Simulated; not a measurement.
# F6YCs2Na, a composed functional: a self-consistent calculation at fixed positions

Program: an electronic-structure code (development build), plane waves with its own PAW datasets. The cell is strained, with displaced atoms. It was generated, and needn't be a real material.

## Input

Lengths are in Å, energies in eV and positions fractional. Keys for the starting density, mixing and convergence are left out.

```yaml
crystal:
  lattice:
    - [0.170408, 4.148445, 4.478641]
    - [4.60942, -0.090606, 4.739654]
    - [4.646881, 4.446919, -0.128067]
  atoms:
    - { symbol: F, position: [0.747774, 0.233312, 0.249729] }
    - { symbol: F, position: [0.239848, 0.755248, 0.222659] }
    - { symbol: F, position: [0.248625, 0.746071, 0.722738] }
    - { symbol: F, position: [0.802027, 0.227742, 0.74569] }
    - { symbol: F, position: [0.276874, 0.237138, 0.776914] }
    - { symbol: F, position: [0.800462, 0.721548, 0.239594] }
    - { symbol: "Y", position: [0.030984, 0.977087, 0.998814] }
    - { symbol: Cs, position: [0.224216, 0.248028, 0.285203] }
    - { symbol: Cs, position: [0.768432, 0.732804, 0.768731] }
    - { symbol: Na, position: [0.488195, 0.504841, 0.508534] }
kpoints:
  mp_grid: { grid: [4, 4, 4], shift: [0.0, 0.5, 0.5] }
magnetization:
  spin_polarized: false
scf:
  occupations: { method: cold, width: 0.2536 }
  lower_state_search: "off"
hamiltonian:
  pseudopotentials: { kind: paw }
  xc:
    exchange: { pbe: { weight: 1.0, kappa: 1.126, mu: 0.2481 } }
    correlation: lyp
basis:
  ecutwfc: 420
```

## Result

- Free energy: -21659.0152 eV per cell, -2165.9015 eV per atom (its zero depends on the PAW datasets)
- Energy extrapolated to zero smearing: -21659.0152 eV per cell
- Valence electrons: 80
- k-points at the start of the run: 32
- Spin: not polarised

Electrons near each atom are the smooth valence density's integral over a sphere (radii in Å: F 0.96, Y 1.40, Cs 1.40, Na 1.40). The spheres may overlap, only waves up to 11 Å⁻¹ are summed, and the values aren't ionic charges.

| Atom | Electrons |
|---|---|
| F 1 | 6.70 |
| F 2 | 6.81 |
| F 3 | 6.72 |
| F 4 | 6.74 |
| F 5 | 6.70 |
| F 6 | 6.71 |
| Y 7 | 9.22 |
| Cs 8 | 6.72 |
| Cs 9 | 6.71 |
| Na 10 | 8.46 |

Long-wave Fourier components of the smooth valence density, as its integral over the cell times exp(-iG·r), in electrons:

| h k l | d, Å | Re | Im |
|---|---|---|---|
| 0 0 1 | 5.394 | 0.98 | 0.55 |
| 0 1 0 | 5.320 | 0.55 | 1.27 |
| 1 1 1 | 5.186 | 0.26 | -0.01 |
| 1 0 0 | 4.928 | 4.87 | -2.56 |
| 1 1 0 | 4.658 | 17.1 | 0.50 |
| 0 1 1 | 4.537 | 16.9 | 2.62 |
| 1 0 1 | 4.327 | 17.1 | -1.76 |
| 0 1 -1 | 3.318 | 8.33 | 0.77 |
| 1 2 1 | 3.304 | 8.49 | -1.23 |
| 1 1 2 | 3.211 | 7.97 | -8.97 |
| 1 0 -1 | 3.200 | 7.47 | 1.40 |
| 1 -1 0 | 3.058 | 6.52 | -2.80 |
| 2 1 1 | 3.041 | 8.43 | 6.34 |
| 1 2 0 | 2.867 | -0.84 | 0.48 |

This state isn't known to be the ground state.
